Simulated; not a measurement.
# PPb, PBE: a self-consistent calculation at fixed positions

Program: an electronic-structure code (development build), plane waves with its own PAW datasets. The cell is a known structure type with other elements put in, at an estimated volume. It was generated, and needn't be a real material.

## Input

Lengths are in Å, energies in eV and positions fractional. Keys for the starting density, mixing and convergence are left out.

```yaml
crystal:
  lattice:
    - [1.993835, 3.453419, 0.0]
    - [-1.993835, 3.453419, 0.0]
    - [0.0, -2.302279, 3.578383]
  atoms:
    - { symbol: P, position: [0.0, 0.0, 0.0] }
    - { symbol: Pb, position: [0.5, 0.5, 0.5] }
kpoints:
  mp_grid: { grid: [6, 6, 5], shift: [0.5, 0.5, 0.5] }
magnetization:
  spin_polarized: false
scf:
  occupations: { method: fermi_dirac, width: 0.0654 }
  lower_state_search: "off"
hamiltonian:
  pseudopotentials: { kind: paw }
  xc: pbe
basis:
  ecutwfc: 420
```

## Result

- Free energy: -12661.7026 eV per cell, -6330.8513 eV per atom (its zero depends on the PAW datasets)
- Energy extrapolated to zero smearing: -12661.6964 eV per cell
- Valence electrons: 19
- k-points at the start of the run: 54
- Spin: not polarised

Electrons near each atom are the smooth valence density's integral over a sphere (radii in Å: P 1.39, Pb 1.40). The spheres may overlap, only waves up to 11 Å⁻¹ are summed, and the values aren't ionic charges.

| Atom | Electrons |
|---|---|
| P 1 | 4.29 |
| Pb 2 | 11.95 |

Long-wave Fourier components of the smooth valence density, as its integral over the cell times exp(-iG·r), in electrons:

| h k l | d, Å | Re | Im |
|---|---|---|---|
| 0 0 1 | 3.578 | -6.27 | 0.00 |
| 1 1 -1 | 3.288 | -6.04 | 0.00 |
| 0 1 0 | 3.288 | -6.02 | 0.00 |
| 1 0 0 | 3.288 | -6.02 | 0.00 |
| 0 1 -1 | 2.904 | 8.84 | 0.00 |
| 1 0 -1 | 2.904 | 8.84 | 0.00 |
| 1 1 0 | 2.904 | 8.83 | 0.00 |
| 0 1 1 | 2.119 | 5.16 | 0.00 |
| 1 0 1 | 2.119 | 5.16 | 0.00 |
| 1 1 -2 | 2.119 | 5.17 | 0.00 |
| 1 2 -1 | 1.994 | 4.52 | 0.00 |
| 2 1 -1 | 1.994 | 4.52 | 0.00 |
| 1 -1 0 | 1.994 | 4.52 | 0.00 |
| 0 1 -2 | 1.823 | -3.54 | 0.00 |

This state isn't known to be the ground state.
